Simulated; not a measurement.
# SbC3N3, PBE: a self-consistent calculation at fixed positions

Program: an electronic-structure code (development build), plane waves with its own PAW datasets. The system is an isolated atom, molecule or cluster in a periodic box.

## Input

Lengths are in Å, energies in eV and positions fractional. Keys for the starting density, mixing and convergence are left out.

```yaml
crystal:
  lattice:
    - [14.998352, 0.0, 0.0]
    - [0.0, 16.148253, 0.0]
    - [0.0, 0.0, 12.668696]
  atoms:
    - { symbol: Sb, position: [0.543664543, 0.504475452, 0.472038954] }
    - { symbol: C, position: [0.60629677, 0.390172411, 0.434243533] }
    - { symbol: "N", position: [0.639826555, 0.319507219, 0.414384597] }
    - { symbol: C, position: [0.411017738, 0.506627248, 0.552178857] }
    - { symbol: "N", position: [0.34400336, 0.512569888, 0.592737602] }
    - { symbol: C, position: [0.609451602, 0.624121643, 0.43417599] }
    - { symbol: "N", position: [0.65599664, 0.680492781, 0.407262398] }
kpoints:
  mp_grid: { grid: [1, 1, 1], shift: [0.0, 0.0, 0.0] }
magnetization:
  spin_polarized: false
scf:
  occupations: { method: fermi_dirac }
  lower_state_search: "off"
hamiltonian:
  pseudopotentials: { kind: paw }
  xc: pbe
basis:
  ecutwfc: 420
```

## Result

- Free energy: -8380.0839 eV per cell, -1197.1548 eV per atom (its zero depends on the PAW datasets)
- Energy extrapolated to zero smearing: -8379.9570 eV per cell
- Valence electrons: 42
- k-points at the start of the run: 1
- Spin: not polarised

Electrons near each atom are the smooth valence density's integral over a sphere (radii in Å: Sb 1.40, C 1.06, N 1.02). The spheres may overlap, only waves up to 11 Å⁻¹ are summed, and the values aren't ionic charges.

| Atom | Electrons |
|---|---|
| Sb 1 | 13.07 |
| C 2 | 4.21 |
| N 3 | 4.89 |
| C 4 | 4.67 |
| N 5 | 5.26 |
| C 6 | 4.43 |
| N 7 | 5.08 |

Long-wave Fourier components of the smooth valence density, as its integral over the cell times exp(-iG·r), in electrons:

| h k l | d, Å | Re | Im |
|---|---|---|---|
| 0 1 0 | 16.148 | -33.2 | 1.24 |
| 1 0 0 | 14.998 | -31.8 | 10.5 |
| 0 0 1 | 12.669 | -37.2 | -6.87 |
| 1 1 0 | 10.989 | 26.0 | -5.00 |
| 1 -1 0 | 10.989 | 26.4 | -3.94 |
| 0 1 1 | 9.967 | 29.9 | 1.91 |
| 0 1 -1 | 9.967 | 29.7 | -3.89 |
| 1 0 1 | 9.678 | 38.2 | -4.08 |
| 1 0 -1 | 9.678 | 18.9 | -14.6 |
| 1 1 1 | 8.301 | -30.2 | 2.50 |
| 1 1 -1 | 8.301 | -17.3 | 6.88 |
| 1 -1 1 | 8.301 | -30.6 | 0.44 |
| 1 -1 -1 | 8.301 | -17.2 | 7.17 |
| 0 2 0 | 8.074 | 16.3 | -1.90 |

This state isn't known to be the ground state.
